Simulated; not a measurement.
# Lu2Br2O2, a composed functional: a self-consistent calculation at fixed positions

Program: an electronic-structure code (development build), plane waves with its own PAW datasets. The cell is disordered. It was generated, and needn't be a real material.

## Input

Lengths are in Å, energies in eV and positions fractional. Keys for the starting density, mixing and convergence are left out.

```yaml
crystal:
  lattice:
    - [5.417207, 0.656687, 0.244702]
    - [-0.494608, 5.693798, -1.141645]
    - [0.316265, 0.846427, 4.138715]
  atoms:
    - { symbol: Lu, position: [0.012711, 0.547414, 0.214308] }
    - { symbol: Lu, position: [0.24786, 0.948846, 0.643913] }
    - { symbol: Br, position: [0.781924, 0.062908, 0.336406] }
    - { symbol: Br, position: [0.542857, 0.711151, 0.069751] }
    - { symbol: O, position: [0.245455, 0.173122, 0.142856] }
    - { symbol: O, position: [0.841138, 0.305151, 0.744621] }
kpoints:
  mp_grid: { grid: [4, 3, 4], shift: [0.0, 0.5, 0.5] }
magnetization:
  spin_polarized: false
scf:
  occupations: { method: fermi_dirac }
  lower_state_search: "off"
hamiltonian:
  pseudopotentials: { kind: paw }
  xc: { exchange: { rpw86: 0.35, rpbe: 0.65 }, correlation: pbesol }
basis:
  ecutwfc: 420
```

## Result

- Free energy: -36315.0835 eV per cell, -6052.5139 eV per atom (its zero depends on the PAW datasets)
- Energy extrapolated to zero smearing: -36315.0299 eV per cell
- Valence electrons: 76
- k-points at the start of the run: 24
- Spin: not polarised

Electrons near each atom are the smooth valence density's integral over a sphere (radii in Å: Lu 1.40, Br 1.40, O 0.95). The spheres may overlap, only waves up to 11 Å⁻¹ are summed, and the values aren't ionic charges.

| Atom | Electrons |
|---|---|
| Lu 1 | 22.64 |
| Lu 2 | 22.66 |
| Br 3 | 6.06 |
| Br 4 | 6.16 |
| O 5 | 5.53 |
| O 6 | 5.41 |

Long-wave Fourier components of the smooth valence density, as its integral over the cell times exp(-iG·r), in electrons:

| h k l | d, Å | Re | Im |
|---|---|---|---|
| 0 1 0 | 5.826 | 4.32 | 6.14 |
| 1 0 0 | 5.405 | 20.9 | -17.6 |
| 0 0 1 | 4.193 | -2.96 | -8.26 |
| 1 1 0 | 4.013 | -11.0 | -18.6 |
| 1 -1 0 | 3.914 | -24.0 | -16.3 |
| 1 0 1 | 3.567 | 8.90 | -7.44 |
| 0 1 -1 | 3.413 | -17.7 | -26.0 |
| 0 1 1 | 3.394 | -13.4 | 23.4 |
| 1 0 -1 | 3.107 | -7.02 | 20.3 |
| 1 1 1 | 3.058 | 11.2 | 30.9 |
| 1 -1 1 | 3.027 | 14.0 | 13.4 |
| 0 2 0 | 2.913 | 21.0 | -3.28 |
| 1 1 -1 | 2.763 | -30.1 | -16.9 |
| 1 -1 -1 | 2.720 | -5.83 | 3.92 |

This state isn't known to be the ground state.
